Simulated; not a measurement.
# Th2TeN2, r2SCAN with spin-orbit coupling: a self-consistent calculation at fixed positions

Program: an electronic-structure code (development build), plane waves with its own PAW datasets. The cell is strained, with displaced atoms. It was generated, and needn't be a real material.

## Input

Lengths are in Å, energies in eV and positions fractional. Keys for the starting density, mixing and convergence are left out.

```yaml
crystal:
  lattice:
    - [0.002215, 4.106103, 0.026048]
    - [4.131866, 0.002215, 0.034226]
    - [2.012641, 2.012758, -6.521365]
  atoms:
    - { symbol: Th, position: [0.333012, 0.336815, 0.315305] }
    - { symbol: Th, position: [0.662549, 0.65539, 0.688985] }
    - { symbol: Te, position: [0.99024, 0.998419, 0.00537] }
    - { symbol: "N", position: [0.260077, 0.75453, 0.506702] }
    - { symbol: "N", position: [0.751332, 0.239979, 0.495718] }
kpoints:
  mp_grid: { grid: [5, 5, 3], shift: [0.5, 0.5, 0.0] }
magnetization:
  noncollinear: true
  spin_orbit: true
scf:
  occupations: { method: fermi_dirac }
hamiltonian:
  pseudopotentials: { kind: paw_fr }
  xc: r2scan
basis:
  ecutwfc: 500
```

## Result

- Free energy: -34189.8512 eV per cell, -6837.9702 eV per atom (its zero depends on the PAW datasets)
- Energy extrapolated to zero smearing: -34189.8512 eV per cell
- Valence electrons: 50
- k-points at the start of the run: 38
- Spin: spinor wavefunctions, with every site's spin moment under 0.01 μB

Electrons near each atom are the smooth valence density's integral over a sphere (radii in Å: Th 1.40, Te 1.40, N 1.02). The spheres may overlap, only waves up to 11 Å⁻¹ are summed, and the values aren't ionic charges.

| Atom | Electrons |
|---|---|
| Th 1 | 8.58 |
| Th 2 | 8.57 |
| Te 3 | 14.23 |
| N 4 | 4.97 |
| N 5 | 4.97 |

Long-wave Fourier components of the smooth valence density, as its integral over the cell times exp(-iG·r), in electrons:

| h k l | d, Å | Re | Im |
|---|---|---|---|
| 0 0 1 | 6.550 | -2.57 | -0.31 |
| 0 1 0 | 3.959 | 5.61 | -0.04 |
| 1 0 0 | 3.932 | 5.34 | 0.63 |
| 0 1 1 | 3.922 | 4.22 | -0.35 |
| 1 0 1 | 3.904 | 5.10 | 0.30 |
| 0 0 2 | 3.275 | 11.4 | -0.63 |
| 0 1 -1 | 3.026 | 17.2 | 0.70 |
| 1 0 -1 | 3.010 | 17.1 | 1.11 |
| 0 1 2 | 2.977 | 17.6 | -0.55 |
| 1 0 2 | 2.973 | 16.0 | -0.11 |
| 1 1 1 | 2.914 | 9.45 | 0.71 |
| 1 -1 0 | 2.911 | 9.40 | 0.77 |
| 1 1 0 | 2.683 | 12.1 | 0.37 |
| 1 -1 1 | 2.663 | 12.6 | -0.20 |

This state isn't known to be the ground state.
